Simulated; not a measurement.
# Ru4La2, HSE06: a self-consistent calculation at fixed positions

Program: an electronic-structure code (development build), plane waves with its own PAW datasets. The cell is a known structure type with other elements put in, then strained and with its atoms displaced. It was generated, and needn't be a real material.

## Input

Lengths are in Å, energies in eV and positions fractional. Keys for the starting density, mixing and convergence are left out.

```yaml
crystal:
  lattice:
    - [0.021099, 3.803991, 3.829798]
    - [3.832031, -0.007603, 3.8585]
    - [3.796636, 3.797299, 0.027792]
  atoms:
    - { symbol: Ru, position: [0.604988, 0.633625, 0.617456] }
    - { symbol: Ru, position: [0.135675, 0.624914, 0.613024] }
    - { symbol: Ru, position: [0.631346, 0.610186, 0.130641] }
    - { symbol: Ru, position: [0.605421, 0.140482, 0.621632] }
    - { symbol: La, position: [0.011396, 0.985477, 0.01652] }
    - { symbol: La, position: [0.233317, 0.23697, 0.259238] }
kpoints:
  mp_grid: { grid: [3, 2, 3], shift: [0, 0, 0] }
magnetization:
  spin_polarized: false
scf:
  occupations: { method: cold, width: 0.0542 }
hamiltonian:
  pseudopotentials: { kind: paw }
  xc: hse06
basis:
  ecutwfc: 420
```

## Result

The hybrid ran on the mesh above. Its free energy and density were then corrected to a 4×4×4 mesh, by adding the change that a PBE run showed between the two meshes.

- Free energy: -36030.6080 eV per cell, -6005.1013 eV per atom (its zero depends on the PAW datasets)
- Valence electrons: 86
- k-points at the start of the run: 10
- Spin: not polarised

Electrons near each atom are the smooth valence density's integral over a sphere (radii in Å: Ru 1.40, La 1.40). The spheres may overlap, only waves up to 11 Å⁻¹ are summed, and the values aren't ionic charges.

| Atom | Electrons |
|---|---|
| Ru 1 | 15.29 |
| Ru 2 | 15.32 |
| Ru 3 | 15.30 |
| Ru 4 | 15.29 |
| La 5 | 8.37 |
| La 6 | 8.38 |

Long-wave Fourier components of the smooth valence density, as its integral over the cell times exp(-iG·r), in electrons:

| h k l | d, Å | Re | Im |
|---|---|---|---|
| 0 1 0 | 4.430 | -11.8 | 10.5 |
| 1 1 1 | 4.418 | -12.4 | -11.4 |
| 1 0 0 | 4.386 | -12.7 | 8.09 |
| 0 0 1 | 4.376 | -13.1 | 8.80 |
| 1 1 0 | 3.830 | 2.04 | -0.94 |
| 1 0 1 | 3.804 | 4.36 | -1.00 |
| 0 1 1 | 3.804 | 1.02 | -0.23 |
| 1 2 1 | 2.719 | 6.31 | 1.62 |
| 0 1 -1 | 2.699 | 6.30 | -0.52 |
| 2 1 1 | 2.699 | 6.31 | -0.09 |
| 1 -1 0 | 2.695 | 6.28 | -1.36 |
| 1 1 2 | 2.685 | 6.26 | -0.35 |
| 1 0 -1 | 2.679 | 6.17 | 3.44 |
| 1 2 0 | 2.317 | 11.0 | 13.4 |

This state isn't known to be the ground state.
